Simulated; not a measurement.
# Np2Ir4, a composed functional: a self-consistent calculation at fixed positions

Program: an electronic-structure code (development build), plane waves with its own PAW datasets. The cell matches entry 1523574 of the Crystallography Open Database, at 1.010 times its volume per atom.

## Input

Lengths are in Å, energies in eV and positions fractional. Keys for the starting density, mixing and convergence are left out.

```yaml
crystal:
  lattice:
    - [0.0, 3.753256, 3.753256]
    - [3.753256, 0.0, 3.753256]
    - [3.753256, 3.753256, 0.0]
  atoms:
    - { symbol: Np, position: [0.0, 0.0, 0.0] }
    - { symbol: Np, position: [0.25, 0.25, 0.25] }
    - { symbol: Ir, position: [0.625, 0.625, 0.625] }
    - { symbol: Ir, position: [0.125, 0.625, 0.625] }
    - { symbol: Ir, position: [0.625, 0.625, 0.125] }
    - { symbol: Ir, position: [0.625, 0.125, 0.625] }
kpoints:
  mp_grid: { grid: [4, 4, 4], shift: [0.0, 0.0, 0.0] }
magnetization:
  spin_polarized: false
scf:
  occupations: { method: methfessel_paxton, width: 0.0427 }
hamiltonian:
  pseudopotentials: { kind: paw }
  xc: { exchange: r2scan, correlation: pbesol }
basis:
  ecutwfc: 500
```

## Result

- Free energy: -77025.2924 eV per cell, -12837.5487 eV per atom (its zero depends on the PAW datasets)
- Energy extrapolated to zero smearing: -77025.2914 eV per cell
- Valence electrons: 98
- k-points at the start of the run: 36 (the crystal's symmetry wasn't imposed)
- Spin: not polarised

Electrons near each atom are the smooth valence density's integral over a sphere (radii in Å: Np 1.40, Ir 1.40). The spheres may overlap, only waves up to 11 Å⁻¹ are summed, and the values aren't ionic charges.

| Atom | Electrons |
|---|---|
| Np 1 | 12.15 |
| Np 2 | 12.15 |
| Ir 3 | 16.27 |
| Ir 4 | 16.27 |
| Ir 5 | 16.27 |
| Ir 6 | 16.27 |

Long-wave Fourier components of the smooth valence density, as the integral over the cell of the density times exp(-iG·r), in electrons:

| h k l | d, Å | Re | Im |
|---|---|---|---|
| 0 0 1 | 4.334 | -8.69 | 8.69 |
| 0 1 0 | 4.334 | -8.69 | 8.69 |
| 1 0 0 | 4.334 | -8.69 | 8.69 |
| 1 1 1 | 4.334 | -8.69 | -8.69 |
| 1 2 1 | 2.654 | 10.4 | 0.00 |
| 2 1 1 | 2.654 | 10.4 | 0.00 |
| 0 1 -1 | 2.654 | 10.4 | 0.00 |
| 1 0 -1 | 2.654 | 10.4 | 0.00 |
| 1 1 2 | 2.654 | 10.4 | 0.00 |
| 1 -1 0 | 2.654 | 10.4 | 0.00 |
| 0 1 2 | 2.263 | 13.8 | 13.8 |
| 0 2 1 | 2.263 | 13.8 | 13.8 |
| 1 0 2 | 2.263 | 13.8 | 13.8 |
| 1 1 -1 | 2.263 | 13.8 | -13.8 |

This state isn't known to be the ground state.
